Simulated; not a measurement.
# H2Al2Sr, PBE: a self-consistent calculation at fixed positions

Program: an electronic-structure code (development build), plane waves with its own PAW datasets. The cell matches entry 1521079 of the Crystallography Open Database, at 1.008 times its volume per atom.

## Input

Lengths are in Å, energies in eV and positions fractional. Keys for the starting density, mixing and convergence are left out.

```yaml
crystal:
  lattice:
    - [2.268899, 3.929844, 0.0]
    - [-2.268899, 3.929844, 0.0]
    - [0.0, 0.0, 4.73444]
  atoms:
    - { symbol: H, position: [0.3333, 0.3334, 0.0976] }
    - { symbol: H, position: [0.6667, 0.6666, 0.9024] }
    - { symbol: Al, position: [0.3333, 0.3334, 0.4589] }
    - { symbol: Al, position: [0.6667, 0.6666, 0.5411] }
    - { symbol: Sr, position: [0.0, 0.0, 0.0] }
kpoints:
  mp_grid: { grid: [5, 5, 4], shift: [0.0, 0.0, 0.5] }
magnetization:
  spin_polarized: false
scf:
  occupations: { method: fermi_dirac }
  lower_state_search: "off"
hamiltonian:
  pseudopotentials: { kind: paw }
  xc: pbe
basis:
  ecutwfc: 420
```

## Result

- Free energy: -4652.4580 eV per cell, -930.4916 eV per atom (its zero depends on the PAW datasets)
- Energy extrapolated to zero smearing: -4652.4506 eV per cell
- Valence electrons: 18
- k-points at the start of the run: 30
- Spin: not polarised

Electrons near each atom are the smooth valence density's integral over a sphere (radii in Å: H 0.66, Al 1.40, Sr 1.40). The spheres may overlap, only waves up to 11 Å⁻¹ are summed, and the values aren't ionic charges.

| Atom | Electrons |
|---|---|
| H 1 | 0.67 |
| H 2 | 0.67 |
| Al 3 | 2.19 |
| Al 4 | 2.19 |
| Sr 5 | 8.01 |

Long-wave Fourier components of the smooth valence density, as its integral over the cell times exp(-iG·r), in electrons:

| h k l | d, Å | Re | Im |
|---|---|---|---|
| 0 0 1 | 4.734 | 5.17 | 0.00 |
| 0 1 0 | 3.930 | 4.01 | 0.00 |
| 1 0 0 | 3.930 | 4.02 | 0.00 |
| 1 1 0 | 3.930 | 4.02 | 0.00 |
| 0 1 1 | 3.024 | 3.56 | 0.00 |
| 0 1 -1 | 3.024 | 5.54 | 0.00 |
| 1 0 1 | 3.024 | 3.56 | 0.00 |
| 1 0 -1 | 3.024 | 5.54 | 0.00 |
| 1 1 1 | 3.024 | 5.54 | 0.00 |
| 1 1 -1 | 3.024 | 3.56 | 0.00 |
| 0 0 2 | 2.367 | 3.93 | 0.00 |
| 1 2 0 | 2.269 | 4.04 | 0.00 |
| 1 -1 0 | 2.269 | 4.04 | 0.00 |
| 2 1 0 | 2.269 | 4.04 | 0.00 |

This state isn't known to be the ground state.
